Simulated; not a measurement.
# Pb, r2SCAN: a self-consistent calculation at fixed positions

Program: an electronic-structure code (development build), plane waves with its own PAW datasets. The system is an isolated atom, molecule or cluster in a periodic box.

## Input

Lengths are in Å, energies in eV and positions fractional. Keys for the starting density, mixing and convergence are left out.

```yaml
crystal:
  lattice:
    - [9.900444, 0.0, 0.0]
    - [0.0, 8.464062, 0.0]
    - [0.0, 0.0, 9.728778]
  atoms:
    - { symbol: Pb, position: [0.599207, 0.527539, 0.218271] }
kpoints:
  mp_grid: { grid: [1, 1, 1], shift: [0.0, 0.0, 0.0] }
magnetization:
  spin_polarized: false
scf:
  occupations: { method: methfessel_paxton, width: 0.0938 }
  lower_state_search: "off"
hamiltonian:
  pseudopotentials: { kind: paw }
  xc: r2scan
basis:
  ecutwfc: 500
```

## Result

- Free energy: -11916.9957 eV per cell, -11916.9957 eV per atom (its zero depends on the PAW datasets)
- Energy extrapolated to zero smearing: -11916.9817 eV per cell
- Valence electrons: 14
- k-points at the start of the run: 1
- Spin: not polarised

Electrons near each atom are the smooth valence density's integral over a sphere (radii in Å: Pb 1.40). The spheres may overlap, only waves up to 11 Å⁻¹ are summed, and the values aren't ionic charges.

| Atom | Electrons |
|---|---|
| Pb 1 | 11.84 |

Long-wave Fourier components of the smooth valence density, as its integral over the cell times exp(-iG·r), in electrons:

| h k l | d, Å | Re | Im |
|---|---|---|---|
| 1 0 0 | 9.900 | -10.5 | 7.56 |
| 0 0 1 | 9.729 | 2.56 | -12.7 |
| 0 1 0 | 8.464 | -12.6 | 2.21 |
| 1 0 1 | 6.939 | 4.94 | 10.9 |
| 1 0 -1 | 6.939 | -8.80 | -8.17 |
| 1 1 0 | 6.434 | 8.34 | -8.53 |
| 1 -1 0 | 6.434 | 10.7 | -5.19 |
| 0 1 1 | 6.386 | -0.31 | 11.9 |
| 0 1 -1 | 6.386 | -4.33 | -11.1 |
| 1 1 1 | 5.366 | -6.25 | -9.20 |
| 1 1 -1 | 5.366 | 9.34 | 6.05 |
| 1 -1 1 | 5.366 | -2.76 | -10.8 |
| 1 -1 -1 | 5.366 | 6.73 | 8.86 |
| 2 0 0 | 4.950 | 3.36 | -9.99 |

This state isn't known to be the ground state.
